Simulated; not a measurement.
# Ba2Ca2Ge2, r2SCAN: a self-consistent calculation at fixed positions

Program: an electronic-structure code (development build), plane waves with its own PAW datasets. The cell is a known structure type with other elements put in, at an estimated volume. It was generated, and needn't be a real material.

## Input

Lengths are in Å, energies in eV and positions fractional. Keys for the starting density, mixing and convergence are left out.

```yaml
crystal:
  lattice:
    - [4.813987, 0.0, 0.0]
    - [0.0, 4.813987, 0.0]
    - [0.0, 0.0, 8.273684]
  atoms:
    - { symbol: Ba, position: [0.0, 0.0, 0.0] }
    - { symbol: Ba, position: [0.5, 0.5, 0.0] }
    - { symbol: Ca, position: [0.5, 0.0, 0.6616] }
    - { symbol: Ca, position: [0.0, 0.5, 0.3384] }
    - { symbol: Ge, position: [0.5, 0.0, 0.2197] }
    - { symbol: Ge, position: [0.0, 0.5, 0.7803] }
kpoints:
  mp_grid: { grid: [4, 4, 2], shift: [0.5, 0.5, 0.5] }
magnetization:
  spin_polarized: false
scf:
  occupations: { method: fermi_dirac, width: 0.0382 }
  lower_state_search: "off"
hamiltonian:
  pseudopotentials: { kind: paw }
  xc: r2scan
basis:
  ecutwfc: 500
```

## Result

- Free energy: -24178.6193 eV per cell, -4029.7699 eV per atom (its zero depends on the PAW datasets)
- Energy extrapolated to zero smearing: -24178.6188 eV per cell
- Valence electrons: 68
- k-points at the start of the run: 3
- Spin: not polarised

Electrons near each atom are the smooth valence density's integral over a sphere (radii in Å: Ba 1.40, Ca 1.40, Ge 1.40). The spheres may overlap, only waves up to 11 Å⁻¹ are summed, and the values aren't ionic charges.

| Atom | Electrons |
|---|---|
| Ba 1 | 7.58 |
| Ba 2 | 7.58 |
| Ca 3 | 8.29 |
| Ca 4 | 8.29 |
| Ge 5 | 13.01 |
| Ge 6 | 13.01 |

Long-wave Fourier components of the smooth valence density, as the integral over the cell of the density times exp(-iG·r), in electrons:

| h k l | d, Å | Re | Im |
|---|---|---|---|
| 0 0 1 | 8.274 | 12.5 | 0.00 |
| 0 1 1 | 4.161 | 0.00 | -10.9 |
| 0 1 -1 | 4.161 | 0.00 | 10.9 |
| 1 0 1 | 4.161 | 0.00 | 10.9 |
| 1 0 -1 | 4.161 | 0.00 | -10.9 |
| 0 0 2 | 4.137 | -16.7 | 0.00 |
| 1 1 0 | 3.404 | -24.5 | 0.00 |
| 1 -1 0 | 3.404 | -24.5 | 0.00 |
| 1 1 1 | 3.148 | 9.63 | 0.00 |
| 1 1 -1 | 3.148 | 9.63 | 0.00 |
| 1 -1 1 | 3.148 | 9.63 | 0.00 |
| 1 -1 -1 | 3.148 | 9.63 | 0.00 |
| 0 1 2 | 3.138 | 0.00 | -17.9 |
| 0 1 -2 | 3.138 | 0.00 | 17.9 |

This state isn't known to be the ground state.
